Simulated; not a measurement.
# Si2CrF5, r2SCAN: a self-consistent calculation at fixed positions

Program: an electronic-structure code (development build), plane waves with its own PAW datasets. The cell is a known structure type with other elements put in, at an estimated volume. It was generated, and needn't be a real material.

## Input

Lengths are in Å, energies in eV and positions fractional. Keys for the starting density, mixing and convergence are left out.

```yaml
crystal:
  lattice:
    - [5.23447398, 0.0, 0.0]
    - [0.0, 5.23447398, 0.0]
    - [0.0, 0.0, 3.24598811]
  atoms:
    - { symbol: Si, position: [0.0, 0.5, 0.5] }
    - { symbol: Si, position: [0.5, 0.0, 0.5] }
    - { symbol: Cr, position: [0.0, 0.0, 0.0] }
    - { symbol: F, position: [0.0, 0.0, 0.5] }
    - { symbol: F, position: [0.219, 0.219, 0.0] }
    - { symbol: F, position: [0.781, 0.219, 0.0] }
    - { symbol: F, position: [0.781, 0.781, 0.0] }
    - { symbol: F, position: [0.219, 0.781, 0.0] }
kpoints:
  mp_grid: { grid: [4, 4, 6], shift: [0.5, 0.5, 0.5] }
magnetization:
  spin_polarized: false
scf:
  occupations: { method: fermi_dirac }
  lower_state_search: "off"
hamiltonian:
  pseudopotentials: { kind: paw }
  xc: r2scan
basis:
  ecutwfc: 500
```

## Result

- Free energy: -8696.6264 eV per cell, -1087.0783 eV per atom (its zero depends on the PAW datasets)
- Energy extrapolated to zero smearing: -8696.5263 eV per cell
- Valence electrons: 57
- k-points at the start of the run: 9
- Spin: not polarised

Electrons near each atom are the smooth valence density's integral over a sphere (radii in Å: Si 1.40, Cr 1.40, F 0.96). The spheres may overlap, only waves up to 11 Å⁻¹ are summed, and the values aren't ionic charges.

| Atom | Electrons |
|---|---|
| Si 1 | 2.73 |
| Si 2 | 2.73 |
| Cr 3 | 20.47 |
| F 4 | 7.16 |
| F 5 | 6.92 |
| F 6 | 6.92 |
| F 7 | 6.92 |
| F 8 | 6.92 |

Long-wave Fourier components of the smooth valence density, as its integral over the cell times exp(-iG·r), in electrons:

| h k l | d, Å | Re | Im |
|---|---|---|---|
| 0 1 0 | 5.234 | 23.2 | 0.00 |
| 1 0 0 | 5.234 | 23.2 | 0.00 |
| 1 1 0 | 3.701 | 14.2 | 0.00 |
| 1 -1 0 | 3.701 | 14.2 | 0.00 |
| 0 0 1 | 3.246 | 24.4 | 0.00 |
| 0 1 1 | 2.759 | 7.78 | 0.00 |
| 0 1 -1 | 2.759 | 7.78 | 0.00 |
| 1 0 1 | 2.759 | 7.78 | 0.00 |
| 1 0 -1 | 2.759 | 7.78 | 0.00 |
| 0 2 0 | 2.617 | -3.80 | 0.00 |
| 2 0 0 | 2.617 | -3.80 | 0.00 |
| 1 1 1 | 2.441 | 4.91 | 0.00 |
| 1 1 -1 | 2.441 | 4.91 | 0.00 |
| 1 -1 1 | 2.441 | 4.91 | 0.00 |

This state isn't known to be the ground state.
